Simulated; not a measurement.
# Zn2Si2Pr2, r2SCAN: a self-consistent calculation at fixed positions

Program: an electronic-structure code (development build), plane waves with its own PAW datasets. The cell is a known structure type with other elements put in, at an estimated volume. It was generated, and needn't be a real material.

## Input

Lengths are in Å, energies in eV and positions fractional. Keys for the starting density, mixing and convergence are left out.

```yaml
crystal:
  lattice:
    - [2.150999, 3.725638, 0.0]
    - [-2.150999, 3.725638, 0.0]
    - [0.0, 0.0, 8.615995]
  atoms:
    - { symbol: Zn, position: [0.3333, 0.3334, 0.25] }
    - { symbol: Zn, position: [0.6666, 0.6667, 0.75] }
    - { symbol: Si, position: [0.3333, 0.3334, 0.75] }
    - { symbol: Si, position: [0.6666, 0.6667, 0.25] }
    - { symbol: Pr, position: [0.0, 0.0, 0.0] }
    - { symbol: Pr, position: [0.0, 0.0, 0.5] }
kpoints:
  mp_grid: { grid: [5, 5, 2], shift: [0.0, 0.0, 0.5] }
magnetization:
  spin_polarized: false
scf:
  occupations: { method: fermi_dirac }
  lower_state_search: standard
hamiltonian:
  pseudopotentials: { kind: paw }
  xc: r2scan
basis:
  ecutwfc: 500
```

## Result

- Free energy: -21827.9373 eV per cell, -3637.9896 eV per atom (its zero depends on the PAW datasets)
- Energy extrapolated to zero smearing: -21827.5952 eV per cell
- Valence electrons: 58
- k-points at the start of the run: 9
- Spin: not polarised

Electrons near each atom are the smooth valence density's integral over a sphere (radii in Å: Zn 1.40, Si 1.40, Pr 1.40). The spheres may overlap, only waves up to 11 Å⁻¹ are summed, and the values aren't ionic charges.

| Atom | Electrons |
|---|---|
| Zn 1 | 11.44 |
| Zn 2 | 11.44 |
| Si 3 | 3.32 |
| Si 4 | 3.32 |
| Pr 5 | 10.32 |
| Pr 6 | 10.32 |

Long-wave Fourier components of the smooth valence density, as the integral over the cell of the density times exp(-iG·r), in electrons:

| h k l | d, Å | Re | Im |
|---|---|---|---|
| 0 0 2 | 4.308 | -7.71 | 0.00 |
| 0 1 0 | 3.726 | 3.12 | 0.00 |
| 1 0 0 | 3.726 | 3.12 | 0.00 |
| 1 1 0 | 3.726 | 3.13 | 0.00 |
| 0 1 1 | 3.420 | -13.0 | 0.00 |
| 0 1 -1 | 3.420 | 13.0 | 0.00 |
| 1 0 1 | 3.420 | -13.0 | 0.00 |
| 1 0 -1 | 3.420 | 13.0 | 0.00 |
| 1 1 1 | 3.420 | 13.0 | 0.00 |
| 1 1 -1 | 3.420 | -13.0 | 0.00 |
| 0 1 2 | 2.818 | 19.1 | 0.00 |
| 0 1 -2 | 2.818 | 19.1 | 0.00 |
| 1 0 2 | 2.818 | 19.1 | 0.00 |
| 1 0 -2 | 2.818 | 19.1 | 0.00 |

This state isn't known to be the ground state. Spin polarisation was switched off, and a magnetic state may lie much lower.
